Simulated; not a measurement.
# Sb2FeDy6, PBE: a self-consistent calculation at fixed positions

Program: an electronic-structure code (development build), plane waves with its own PAW datasets. The cell is strained, with displaced atoms. It was generated, and needn't be a real material.

## Input

Lengths are in Å, energies in eV and positions fractional. Keys for the starting density, mixing and convergence are left out.

```yaml
crystal:
  lattice:
    - [3.875821, 7.021694, -0.107417]
    - [-4.266223, 7.247093, 0.138308]
    - [-0.125339, 0.009097, 4.235986]
  atoms:
    - { symbol: Sb, position: [0.331575, 0.361318, 0.981574] }
    - { symbol: Sb, position: [0.64942, 0.676001, 0.006487] }
    - { symbol: Fe, position: [0.980798, 0.035366, 0.546527] }
    - { symbol: Dy, position: [0.625985, 0.357097, 0.486004] }
    - { symbol: Dy, position: [0.391302, 0.012147, 0.5007] }
    - { symbol: Dy, position: [0.016008, 0.564314, 0.501195] }
    - { symbol: Dy, position: [0.2244, 0.739375, 0.991411] }
    - { symbol: Dy, position: [0.75542, 0.012969, 0.001588] }
    - { symbol: Dy, position: [0.983205, 0.23777, 0.006813] }
kpoints:
  mp_grid: { grid: [3, 3, 4], shift: [0.5, 0.0, 0.5] }
magnetization:
  spin_polarized: false
scf:
  occupations: { method: fermi_dirac }
  lower_state_search: "off"
hamiltonian:
  pseudopotentials: { kind: paw }
  xc: pbe
basis:
  ecutwfc: 420
```

## Result

- Free energy: -81064.5517 eV per cell, -9007.1724 eV per atom (its zero depends on the PAW datasets)
- Energy extrapolated to zero smearing: -81062.3291 eV per cell
- Valence electrons: 166
- k-points at the start of the run: 18
- Spin: not polarised

Electrons near each atom are the smooth valence density's integral over a sphere (radii in Å: Sb 1.40, Fe 1.40, Dy 1.40). The spheres may overlap, only waves up to 11 Å⁻¹ are summed, and the values aren't ionic charges.

| Atom | Electrons |
|---|---|
| Sb 1 | 13.35 |
| Sb 2 | 13.20 |
| Fe 3 | 15.67 |
| Dy 4 | 17.99 |
| Dy 5 | 17.86 |
| Dy 6 | 17.90 |
| Dy 7 | 17.97 |
| Dy 8 | 18.01 |
| Dy 9 | 18.05 |

Long-wave Fourier components of the smooth valence density, as its integral over the cell times exp(-iG·r), in electrons:

| h k l | d, Å | Re | Im |
|---|---|---|---|
| 0 1 0 | 7.229 | 8.32 | -11.5 |
| 1 1 0 | 7.126 | 14.5 | 3.71 |
| 1 0 0 | 6.896 | 13.1 | 2.75 |
| 0 0 1 | 4.230 | 9.63 | 3.62 |
| 1 2 0 | 4.202 | 6.31 | -15.3 |
| 1 -1 0 | 4.061 | -9.14 | 7.32 |
| 2 1 0 | 4.006 | 10.2 | 6.75 |
| 0 1 1 | 3.740 | -1.26 | 13.2 |
| 1 0 -1 | 3.688 | -2.23 | -3.88 |
| 1 1 1 | 3.641 | 6.24 | 7.43 |
| 1 1 -1 | 3.635 | 9.52 | 2.11 |
| 0 2 0 | 3.615 | 10.1 | -8.59 |
| 0 1 -1 | 3.568 | -0.61 | 5.93 |
| 2 2 0 | 3.563 | 10.7 | 7.75 |

This state isn't known to be the ground state.
